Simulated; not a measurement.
# La3Br3Ga, PBE: a self-consistent calculation at fixed positions

Program: an electronic-structure code (development build), plane waves with its own PAW datasets. The cell is strained, with displaced atoms. It was generated, and needn't be a real material.

## Input

Lengths are in Å, energies in eV and positions fractional. Keys for the starting density, mixing and convergence are left out.

```yaml
crystal:
  lattice:
    - [6.104813, 0.092453, 0.191142]
    - [0.092453, 6.046823, 0.005409]
    - [0.191142, 0.005409, 6.129726]
  atoms:
    - { symbol: La, position: [0.502246, 0.497337, 0.021814] }
    - { symbol: La, position: [0.003694, 0.49512, 0.484013] }
    - { symbol: La, position: [0.497804, 0.007983, 0.492908] }
    - { symbol: Br, position: [0.514883, 0.016515, 0.982147] }
    - { symbol: Br, position: [0.010493, 0.488857, 0.011237] }
    - { symbol: Br, position: [0.998535, 0.015769, 0.508268] }
    - { symbol: Ga, position: [0.487777, 0.517862, 0.483433] }
kpoints:
  mp_grid: { grid: [3, 3, 3], shift: [0.5, 0.5, 0.5] }
magnetization:
  spin_polarized: false
scf:
  occupations: { method: fermi_dirac, width: 0.0204 }
  lower_state_search: "off"
hamiltonian:
  pseudopotentials: { kind: paw }
  xc: pbe
basis:
  ecutwfc: 420
```

## Result

- Free energy: -30892.1661 eV per cell, -4413.1666 eV per atom (its zero depends on the PAW datasets)
- Energy extrapolated to zero smearing: -30892.1556 eV per cell
- Valence electrons: 67
- k-points at the start of the run: 14
- Spin: not polarised

Electrons near each atom are the smooth valence density's integral over a sphere (radii in Å: La 1.40, Br 1.40, Ga 1.40). The spheres may overlap, only waves up to 11 Å⁻¹ are summed, and the values aren't ionic charges.

| Atom | Electrons |
|---|---|
| La 1 | 8.24 |
| La 2 | 8.24 |
| La 3 | 8.22 |
| Br 4 | 6.17 |
| Br 5 | 6.16 |
| Br 6 | 6.17 |
| Ga 7 | 12.17 |

Long-wave Fourier components of the smooth valence density, as its integral over the cell times exp(-iG·r), in electrons:

| h k l | d, Å | Re | Im |
|---|---|---|---|
| 0 0 1 | 6.121 | -14.6 | -3.09 |
| 1 0 0 | 6.094 | -14.5 | -0.91 |
| 0 1 0 | 6.045 | -14.5 | -1.03 |
| 1 0 1 | 4.460 | -0.36 | 2.32 |
| 1 1 0 | 4.358 | -0.01 | 0.29 |
| 0 1 1 | 4.302 | 0.04 | 2.34 |
| 0 1 -1 | 4.300 | -0.18 | -4.62 |
| 1 -1 0 | 4.228 | 0.01 | 2.84 |
| 1 0 -1 | 4.190 | 0.41 | 0.17 |
| 1 1 1 | 3.628 | -5.68 | 0.37 |
| 1 -1 1 | 3.551 | -5.27 | -2.87 |
| 1 1 -1 | 3.477 | -5.50 | 2.20 |
| 1 -1 -1 | 3.411 | -5.67 | -0.98 |
| 0 0 2 | 3.060 | 29.9 | 2.05 |

This state isn't known to be the ground state.
